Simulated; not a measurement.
# SnBr3, HSE06: a self-consistent calculation at fixed positions

Program: an electronic-structure code (development build), plane waves with its own PAW datasets. The system is an isolated atom, molecule or cluster in a periodic box.

## Input

Lengths are in Å, energies in eV and positions fractional. Keys for the starting density, mixing and convergence are left out.

```yaml
crystal:
  lattice:
    - [12.517382, 0.0, 0.0]
    - [0.0, 12.719402, 0.0]
    - [0.0, 0.0, 11.029381]
  atoms:
    - { symbol: Sn, position: [0.498128315, 0.452357546, 0.559924543], spin: 1.0 }
    - { symbol: Br, position: [0.340250173, 0.352270872, 0.466008997] }
    - { symbol: Br, position: [0.659749827, 0.443101643, 0.411450676] }
    - { symbol: Br, position: [0.443036223, 0.647729128, 0.588549324] }
kpoints:
  mp_grid: { grid: [1, 1, 1], shift: [0, 0, 0] }
magnetization:
  spin_polarized: true
scf:
  occupations: { method: fermi_dirac, width: 0.0784 }
hamiltonian:
  pseudopotentials: { kind: paw }
  xc: hse06
basis:
  ecutwfc: 420
```

## Result

- Free energy: -14385.1617 eV per cell, -3596.2904 eV per atom (its zero depends on the PAW datasets)
- Energy extrapolated to zero smearing: -14385.1616 eV per cell
- Valence electrons: 35
- k-points at the start of the run: 1
- Spin: collinear
- Total spin moment of the cell: about 1.0 μB

Electrons near each atom are the smooth valence density's integral over a sphere (radii in Å: Sn 1.40, Br 1.40). The spheres may overlap, only waves up to 11 Å⁻¹ are summed, and the values aren't ionic charges. The spin moments are the program's own, from other spheres that don't overlap.

| Atom | Electrons | Spin moment, μB |
|---|---|---|
| Sn 1 | 12.01 | 0.17 |
| Br 2 | 6.02 | 0.14 |
| Br 3 | 6.00 | 0.15 |
| Br 4 | 6.00 | 0.15 |

Long-wave Fourier components of the smooth valence density, as its integral over the cell times exp(-iG·r), in electrons:

| h k l | d, Å | Re | Im |
|---|---|---|---|
| 0 1 0 | 12.719 | -27.0 | -6.20 |
| 1 0 0 | 12.517 | -26.7 | -2.51 |
| 0 0 1 | 11.029 | -29.9 | 3.34 |
| 1 1 0 | 8.922 | 20.3 | 2.57 |
| 1 -1 0 | 8.922 | 21.7 | -3.18 |
| 0 1 1 | 8.333 | 19.5 | 3.49 |
| 0 1 -1 | 8.333 | 26.7 | 8.42 |
| 1 0 1 | 8.275 | 25.7 | -2.46 |
| 1 0 -1 | 8.275 | 19.9 | 7.79 |
| 1 1 1 | 6.936 | -17.3 | 1.62 |
| 1 1 -1 | 6.936 | -16.7 | -7.87 |
| 1 -1 1 | 6.936 | -23.9 | 6.06 |
| 1 -1 -1 | 6.936 | -14.3 | -0.36 |
| 0 2 0 | 6.360 | 10.9 | 10.3 |

This state isn't known to be the ground state.
